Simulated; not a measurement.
# ZnCa2N2, r2SCAN: a self-consistent calculation at fixed positions

Program: an electronic-structure code (development build), plane waves with its own PAW datasets. The cell is strained, with displaced atoms. It was generated, and needn't be a real material.

## Input

Lengths are in Å, energies in eV and positions fractional. Keys for the starting density, mixing and convergence are left out.

```yaml
crystal:
  lattice:
    - [-0.007402, 3.674939, 0.006682]
    - [3.664516, -0.007402, 0.007731]
    - [1.814902, 1.821967, -6.453006]
  atoms:
    - { symbol: Zn, position: [0.009244, 0.996772, 0.995271] }
    - { symbol: Ca, position: [0.327945, 0.332475, 0.323807] }
    - { symbol: Ca, position: [0.657945, 0.681057, 0.672665] }
    - { symbol: "N", position: [0.157783, 0.153209, 0.703377] }
    - { symbol: "N", position: [0.871032, 0.845242, 0.296842] }
kpoints:
  mp_grid: { grid: [5, 5, 3], shift: [0.0, 0.0, 0.0] }
magnetization:
  spin_polarized: false
scf:
  occupations: { method: fermi_dirac }
  lower_state_search: "off"
hamiltonian:
  pseudopotentials: { kind: paw }
  xc: r2scan
basis:
  ecutwfc: 500
```

## Result

- Free energy: -7742.7067 eV per cell, -1548.5413 eV per atom (its zero depends on the PAW datasets)
- Energy extrapolated to zero smearing: -7742.7061 eV per cell
- Valence electrons: 42
- k-points at the start of the run: 38
- Spin: not polarised

Electrons near each atom are the smooth valence density's integral over a sphere (radii in Å: Zn 1.40, Ca 1.40, N 1.02). The spheres may overlap, only waves up to 11 Å⁻¹ are summed, and the values aren't ionic charges.

| Atom | Electrons |
|---|---|
| Zn 1 | 11.69 |
| Ca 2 | 8.47 |
| Ca 3 | 8.48 |
| N 4 | 4.76 |
| N 5 | 4.74 |

Long-wave Fourier components of the smooth valence density, as the integral over the cell of the density times exp(-iG·r), in electrons:

| h k l | d, Å | Re | Im |
|---|---|---|---|
| 0 0 1 | 6.460 | 0.27 | 0.23 |
| 1 0 0 | 3.538 | 7.62 | -1.27 |
| 1 0 1 | 3.531 | 6.93 | -1.05 |
| 0 1 0 | 3.529 | 7.86 | 0.46 |
| 0 1 1 | 3.522 | 6.74 | 0.71 |
| 0 0 2 | 3.230 | -4.76 | 0.38 |
| 1 0 -1 | 2.801 | 12.6 | 0.19 |
| 0 1 -1 | 2.797 | 12.4 | -0.68 |
| 1 0 2 | 2.791 | 12.4 | 1.29 |
| 0 1 2 | 2.785 | 12.4 | 0.41 |
| 1 -1 0 | 2.600 | 23.4 | -0.34 |
| 1 1 1 | 2.590 | 23.4 | -0.46 |
| 1 -1 1 | 2.412 | 0.72 | -0.61 |
| 1 -1 -1 | 2.412 | 2.31 | -0.96 |

This state isn't known to be the ground state.
